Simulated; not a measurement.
# F6AsK, PBE: a self-consistent calculation at fixed positions

Program: an electronic-structure code (development build), plane waves with its own PAW datasets. The cell matches entry 2310606 of the Crystallography Open Database, at 0.982 times its volume per atom.

## Input

Lengths are in Å, energies in eV and positions fractional. Keys for the starting density, mixing and convergence are left out.

```yaml
crystal:
  lattice:
    - [3.653355, 2.109266, 2.396813]
    - [-3.653355, 2.109266, 2.396813]
    - [0.0, -4.218532, 2.396813]
  atoms:
    - { symbol: F, position: [0.265, 0.265, 0.926] }
    - { symbol: F, position: [0.926, 0.265, 0.265] }
    - { symbol: F, position: [0.265, 0.926, 0.265] }
    - { symbol: F, position: [0.074, 0.735, 0.735] }
    - { symbol: F, position: [0.735, 0.735, 0.074] }
    - { symbol: F, position: [0.735, 0.074, 0.735] }
    - { symbol: As, position: [0.0, 0.0, 0.0] }
    - { symbol: K, position: [0.5, 0.5, 0.5] }
kpoints:
  mp_grid: { grid: [4, 4, 4], shift: [0.5, 0.5, 0.5] }
magnetization:
  spin_polarized: false
scf:
  occupations: { method: fermi_dirac }
  lower_state_search: "off"
hamiltonian:
  pseudopotentials: { kind: paw }
  xc: pbe
basis:
  ecutwfc: 420
```

## Result

- Free energy: -11246.5687 eV per cell, -1405.8211 eV per atom (its zero depends on the PAW datasets)
- Energy extrapolated to zero smearing: -11246.5687 eV per cell
- Valence electrons: 66
- k-points at the start of the run: 10
- Spin: not polarised

Electrons near each atom are the smooth valence density's integral over a sphere (radii in Å: F 0.96, As 1.40, K 1.40). The spheres may overlap, only waves up to 11 Å⁻¹ are summed, and the values aren't ionic charges.

| Atom | Electrons |
|---|---|
| F 1 | 6.72 |
| F 2 | 6.72 |
| F 3 | 6.72 |
| F 4 | 6.72 |
| F 5 | 6.72 |
| F 6 | 6.72 |
| As 7 | 16.27 |
| K 8 | 7.83 |

Long-wave Fourier components of the smooth valence density, as its integral over the cell times exp(-iG·r), in electrons:

| h k l | d, Å | Re | Im |
|---|---|---|---|
| 1 0 0 | 4.750 | 14.2 | 0.00 |
| 0 0 1 | 4.750 | 14.2 | 0.00 |
| 0 1 0 | 4.750 | 14.2 | 0.00 |
| 1 -1 0 | 3.653 | 15.9 | 0.00 |
| 0 1 -1 | 3.653 | 15.9 | 0.00 |
| 1 0 -1 | 3.653 | 15.9 | 0.00 |
| 0 1 1 | 3.126 | 12.3 | 0.00 |
| 1 0 1 | 3.126 | 12.3 | 0.00 |
| 1 1 0 | 3.126 | 12.3 | 0.00 |
| 1 1 -1 | 2.896 | 15.1 | 0.00 |
| 1 -1 1 | 2.896 | 15.1 | 0.00 |
| 1 -1 -1 | 2.896 | 15.1 | 0.00 |
| 1 1 1 | 2.397 | -22.8 | 0.00 |
| 2 0 0 | 2.375 | -0.64 | 0.00 |

This state isn't known to be the ground state.
